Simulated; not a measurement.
# MgRh6P4, PBE: a self-consistent calculation at fixed positions

Program: an electronic-structure code (development build), plane waves with its own PAW datasets. The cell is a known structure type with other elements put in, then strained and with its atoms displaced. It was generated, and needn't be a real material.

## Input

Lengths are in Å, energies in eV and positions fractional. Keys for the starting density, mixing and convergence are left out.

```yaml
crystal:
  lattice:
    - [3.54056, 6.146811, -0.140734]
    - [-3.522697, 6.136498, -0.064259]
    - [-0.03799, -0.058794, 3.634384]
  atoms:
    - { symbol: Mg, position: [0.012963, 0.991413, 0.956616] }
    - { symbol: Rh, position: [0.558877, 0.918744, 0.964247] }
    - { symbol: Rh, position: [0.916529, 0.55062, 0.017305] }
    - { symbol: Rh, position: [0.541883, 0.545632, 0.998612] }
    - { symbol: Rh, position: [0.217685, 0.614229, 0.501682] }
    - { symbol: Rh, position: [0.598, 0.234744, 0.531936] }
    - { symbol: Rh, position: [0.225082, 0.198411, 0.485873] }
    - { symbol: P, position: [0.320233, 0.332458, 0.015971] }
    - { symbol: P, position: [0.812695, 0.369311, 0.486733] }
    - { symbol: P, position: [0.360888, 0.81532, 0.505244] }
    - { symbol: P, position: [0.794901, 0.813357, 0.468492] }
kpoints:
  mp_grid: { grid: [3, 3, 5], shift: [0.5, 0.0, 0.0] }
magnetization:
  spin_polarized: false
scf:
  occupations: { method: fermi_dirac }
  lower_state_search: "off"
hamiltonian:
  pseudopotentials: { kind: paw }
  xc: pbe
basis:
  ecutwfc: 420
```

## Result

- Free energy: -43370.4116 eV per cell, -3942.7647 eV per atom (its zero depends on the PAW datasets)
- Energy extrapolated to zero smearing: -43370.3342 eV per cell
- Valence electrons: 132
- k-points at the start of the run: 23
- Spin: not polarised

Electrons near each atom are the smooth valence density's integral over a sphere (radii in Å: Mg 1.40, Rh 1.40, P 1.39). The spheres may overlap, only waves up to 11 Å⁻¹ are summed, and the values aren't ionic charges.

| Atom | Electrons |
|---|---|
| Mg 1 | 8.85 |
| Rh 2 | 16.61 |
| Rh 3 | 16.56 |
| Rh 4 | 16.57 |
| Rh 5 | 16.64 |
| Rh 6 | 16.61 |
| Rh 7 | 16.62 |
| P 8 | 5.25 |
| P 9 | 5.05 |
| P 10 | 5.23 |
| P 11 | 5.02 |

Long-wave Fourier components of the smooth valence density, as its integral over the cell times exp(-iG·r), in electrons:

| h k l | d, Å | Re | Im |
|---|---|---|---|
| 1 1 0 | 6.139 | -8.22 | 4.51 |
| 1 0 0 | 6.128 | -15.2 | -3.89 |
| 0 1 0 | 6.115 | -13.3 | -1.58 |
| 0 0 1 | 3.632 | 2.35 | 4.22 |
| 2 1 0 | 3.545 | -4.28 | -2.27 |
| 1 2 0 | 3.537 | -6.89 | -0.08 |
| 1 -1 0 | 3.531 | -1.60 | -4.02 |
| 1 0 -1 | 3.173 | 1.57 | 27.3 |
| 1 1 -1 | 3.172 | -5.70 | -23.3 |
| 0 1 1 | 3.126 | -1.93 | 27.6 |
| 0 1 -1 | 3.120 | -2.38 | 17.4 |
| 1 1 1 | 3.082 | -9.38 | -16.6 |
| 1 0 1 | 3.078 | -2.16 | 19.7 |
| 2 2 0 | 3.070 | 25.2 | 18.8 |

This state isn't known to be the ground state.
